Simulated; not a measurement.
# Os2LuSi2, PBE: a self-consistent calculation at fixed positions

Program: an electronic-structure code (development build), plane waves with its own PAW datasets. The cell is strained, with displaced atoms. It was generated, and needn't be a real material.

## Input

Lengths are in Å, energies in eV and positions fractional. Keys for the starting density, mixing and convergence are left out.

```yaml
crystal:
  lattice:
    - [0.000834, 4.067908, -0.002339]
    - [4.063581, 0.000834, 0.00079]
    - [2.031289, 2.037089, -4.725286]
  atoms:
    - { symbol: Os, position: [0.782448, 0.236175, 0.467818] }
    - { symbol: Os, position: [0.280424, 0.747031, 0.449401] }
    - { symbol: Lu, position: [0.04887, 0.011278, 0.949047] }
    - { symbol: Si, position: [0.318964, 0.405843, 0.213441] }
    - { symbol: Si, position: [0.546858, 0.650648, 0.780147] }
kpoints:
  mp_grid: { grid: [5, 5, 4], shift: [0.5, 0.5, 0.0] }
magnetization:
  spin_polarized: false
scf:
  occupations: { method: gaussian, width: 0.1066 }
  lower_state_search: "off"
hamiltonian:
  pseudopotentials: { kind: paw }
  xc: pbe
basis:
  ecutwfc: 420
```

## Result

- Free energy: -38773.1245 eV per cell, -7754.6249 eV per atom (its zero depends on the PAW datasets)
- Energy extrapolated to zero smearing: -38773.1170 eV per cell
- Valence electrons: 65
- k-points at the start of the run: 51
- Spin: not polarised

Electrons near each atom are the smooth valence density's integral over a sphere (radii in Å: Os 1.40, Lu 1.40, Si 1.40). The spheres may overlap, only waves up to 11 Å⁻¹ are summed, and the values aren't ionic charges.

| Atom | Electrons |
|---|---|
| Os 1 | 15.29 |
| Os 2 | 15.18 |
| Lu 3 | 23.02 |
| Si 4 | 5.05 |
| Si 5 | 4.25 |

Long-wave Fourier components of the smooth valence density, as its integral over the cell times exp(-iG·r), in electrons:

| h k l | d, Å | Re | Im |
|---|---|---|---|
| 0 0 1 | 4.724 | -3.42 | 0.11 |
| 1 0 1 | 3.738 | 15.2 | -1.10 |
| 1 0 0 | 3.735 | 16.0 | -7.00 |
| 0 1 0 | 3.733 | 17.4 | -0.88 |
| 0 1 1 | 3.732 | 16.2 | 5.41 |
| 1 1 1 | 2.876 | 1.32 | -2.44 |
| 1 -1 0 | 2.874 | 1.01 | 1.69 |
| 1 0 2 | 2.492 | 16.4 | 5.78 |
| 0 1 -1 | 2.490 | 13.3 | -5.65 |
| 1 0 -1 | 2.489 | 13.4 | -9.00 |
| 0 1 2 | 2.489 | 12.2 | 7.46 |
| 1 1 2 | 2.457 | 28.1 | 9.18 |
| 1 -1 1 | 2.457 | 29.3 | 1.38 |
| 1 1 0 | 2.456 | 28.1 | -7.55 |

This state isn't known to be the ground state.
